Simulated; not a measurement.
# CrK3O8, LDA: a self-consistent calculation at fixed positions

Program: an electronic-structure code (development build), plane waves with its own PAW datasets. The cell matches entry 4320923 of the Crystallography Open Database, at 0.985 times its volume per atom.

## Input

Lengths are in Å, energies in eV and positions fractional. Keys for the starting density, mixing and convergence are left out.

```yaml
crystal:
  lattice:
    - [-3.33022927, 3.33022927, 3.76782557]
    - [3.33022927, -3.33022927, 3.76782557]
    - [3.33022927, 3.33022927, -3.76782557]
  atoms:
    - { symbol: Cr, position: [0.0, 0.0, 0.0] }
    - { symbol: K, position: [0.5, 0.5, 0.0] }
    - { symbol: K, position: [0.75, 0.25, 0.5] }
    - { symbol: K, position: [0.25, 0.75, 0.5] }
    - { symbol: O, position: [0.31733, 0.31733, 0.26966] }
    - { symbol: O, position: [0.68267, 0.95233, 0.0] }
    - { symbol: O, position: [0.04767, 0.04767, 0.73034] }
    - { symbol: O, position: [0.95233, 0.68267, 0.0] }
    - { symbol: O, position: [0.21971, 0.21971, 0.41322] }
    - { symbol: O, position: [0.78029, 0.19351, 0.0] }
    - { symbol: O, position: [0.80649, 0.80649, 0.58678] }
    - { symbol: O, position: [0.19351, 0.78029, 0.0] }
kpoints:
  mp_grid: { grid: [4, 4, 4], shift: [0.0, 0.0, 0.0] }
magnetization:
  spin_polarized: false
scf:
  occupations: { method: fermi_dirac, width: 0.0194 }
  lower_state_search: "off"
hamiltonian:
  pseudopotentials: { kind: paw }
  xc: lda
basis:
  ecutwfc: 420
```

## Result

- Free energy: -12247.5054 eV per cell, -1020.6255 eV per atom (its zero depends on the PAW datasets)
- Energy extrapolated to zero smearing: -12247.4962 eV per cell
- Valence electrons: 89
- k-points at the start of the run: 13
- Spin: not polarised

Electrons near each atom are the smooth valence density's integral over a sphere (radii in Å: Cr 1.40, K 1.40, O 0.95). The spheres may overlap, only waves up to 11 Å⁻¹ are summed, and the values aren't ionic charges.

| Atom | Electrons |
|---|---|
| Cr 1 | 15.39 |
| K 2 | 7.86 |
| K 3 | 7.87 |
| K 4 | 7.87 |
| O 5 | 5.70 |
| O 6 | 5.70 |
| O 7 | 5.70 |
| O 8 | 5.70 |
| O 9 | 5.65 |
| O 10 | 5.65 |
| O 11 | 5.65 |
| O 12 | 5.65 |

Long-wave Fourier components of the smooth valence density, as its integral over the cell times exp(-iG·r), in electrons:

| h k l | d, Å | Re | Im |
|---|---|---|---|
| 0 1 0 | 4.990 | 16.3 | 0.00 |
| 0 1 -1 | 4.990 | 16.3 | 0.00 |
| 1 0 0 | 4.990 | 16.3 | 0.00 |
| 1 0 -1 | 4.990 | 16.3 | 0.00 |
| 1 -1 0 | 4.710 | 15.4 | 0.00 |
| 0 0 1 | 4.710 | 15.4 | 0.00 |
| 1 1 -1 | 3.768 | 10.7 | 0.00 |
| 1 -1 -1 | 3.330 | 8.28 | 0.00 |
| 1 -1 1 | 3.330 | 8.28 | 0.00 |
| 0 2 -1 | 2.942 | 20.1 | -9.51 |
| 1 1 0 | 2.942 | 20.1 | 9.51 |
| 1 1 -2 | 2.942 | 20.1 | 9.51 |
| 2 0 -1 | 2.942 | 20.1 | -9.51 |
| 0 1 1 | 2.770 | -0.21 | 11.7 |

This state isn't known to be the ground state.
